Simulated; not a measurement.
# Ba2CaTeO6, r2SCAN: a self-consistent calculation at fixed positions

Program: an electronic-structure code (development build), plane waves with its own PAW datasets. The cell matches entry 2311579 of the Crystallography Open Database, at 1.040 times its volume per atom.

## Input

Lengths are in Å, energies in eV and positions fractional. Keys for the starting density, mixing and convergence are left out.

```yaml
crystal:
  lattice:
    - [0.0, 4.231999, 4.231999]
    - [4.231999, 0.0, 4.231999]
    - [4.231999, 4.231999, 0.0]
  atoms:
    - { symbol: Ba, position: [0.25, 0.25, 0.25] }
    - { symbol: Ba, position: [0.75, 0.75, 0.75] }
    - { symbol: Ca, position: [0.0, 0.0, 0.0] }
    - { symbol: Te, position: [0.5, 0.5, 0.5] }
    - { symbol: O, position: [0.731, 0.269, 0.269] }
    - { symbol: O, position: [0.269, 0.731, 0.269] }
    - { symbol: O, position: [0.269, 0.731, 0.731] }
    - { symbol: O, position: [0.731, 0.269, 0.731] }
    - { symbol: O, position: [0.269, 0.269, 0.731] }
    - { symbol: O, position: [0.731, 0.731, 0.269] }
kpoints:
  mp_grid: { grid: [4, 4, 4], shift: [0.0, 0.0, 0.0] }
magnetization:
  spin_polarized: false
scf:
  occupations: { method: cold, width: 0.0763 }
  lower_state_search: "off"
hamiltonian:
  pseudopotentials: { kind: paw }
  xc: r2scan
total_charge: -1
basis:
  ecutwfc: 500
```

## Result

- Free energy: -24154.4040 eV per cell, -2415.4404 eV per atom (its zero depends on the PAW datasets)
- Energy extrapolated to zero smearing: -24154.4003 eV per cell
- Valence electrons: 83
- k-points at the start of the run: 8
- Spin: not polarised

Electrons near each atom are the smooth valence density's integral over a sphere (radii in Å: Ba 1.40, Ca 1.40, Te 1.40, O 0.95). The spheres may overlap, only waves up to 11 Å⁻¹ are summed, and the values aren't ionic charges.

| Atom | Electrons |
|---|---|
| Ba 1 | 7.38 |
| Ba 2 | 7.38 |
| Ca 3 | 8.84 |
| Te 4 | 15.27 |
| O 5 | 5.78 |
| O 6 | 5.78 |
| O 7 | 5.78 |
| O 8 | 5.78 |
| O 9 | 5.78 |
| O 10 | 5.78 |

Long-wave Fourier components of the smooth valence density, as its integral over the cell times exp(-iG·r), in electrons:

| h k l | d, Å | Re | Im |
|---|---|---|---|
| 1 1 1 | 4.887 | -8.66 | 0.00 |
| 0 0 1 | 4.887 | -8.66 | 0.00 |
| 0 1 0 | 4.887 | -8.66 | 0.00 |
| 1 0 0 | 4.887 | -8.66 | 0.00 |
| 0 1 1 | 4.232 | 18.7 | 0.00 |
| 1 0 1 | 4.232 | 18.7 | 0.00 |
| 1 1 0 | 4.232 | 18.7 | 0.00 |
| 1 1 2 | 2.993 | 12.9 | 0.00 |
| 1 2 1 | 2.993 | 12.9 | 0.00 |
| 1 -1 0 | 2.993 | 12.9 | 0.00 |
| 2 1 1 | 2.993 | 12.9 | 0.00 |
| 0 1 -1 | 2.993 | 12.9 | 0.00 |
| 1 0 -1 | 2.993 | 12.9 | 0.00 |
| 0 1 2 | 2.552 | -2.17 | 0.00 |

This state isn't known to be the ground state.
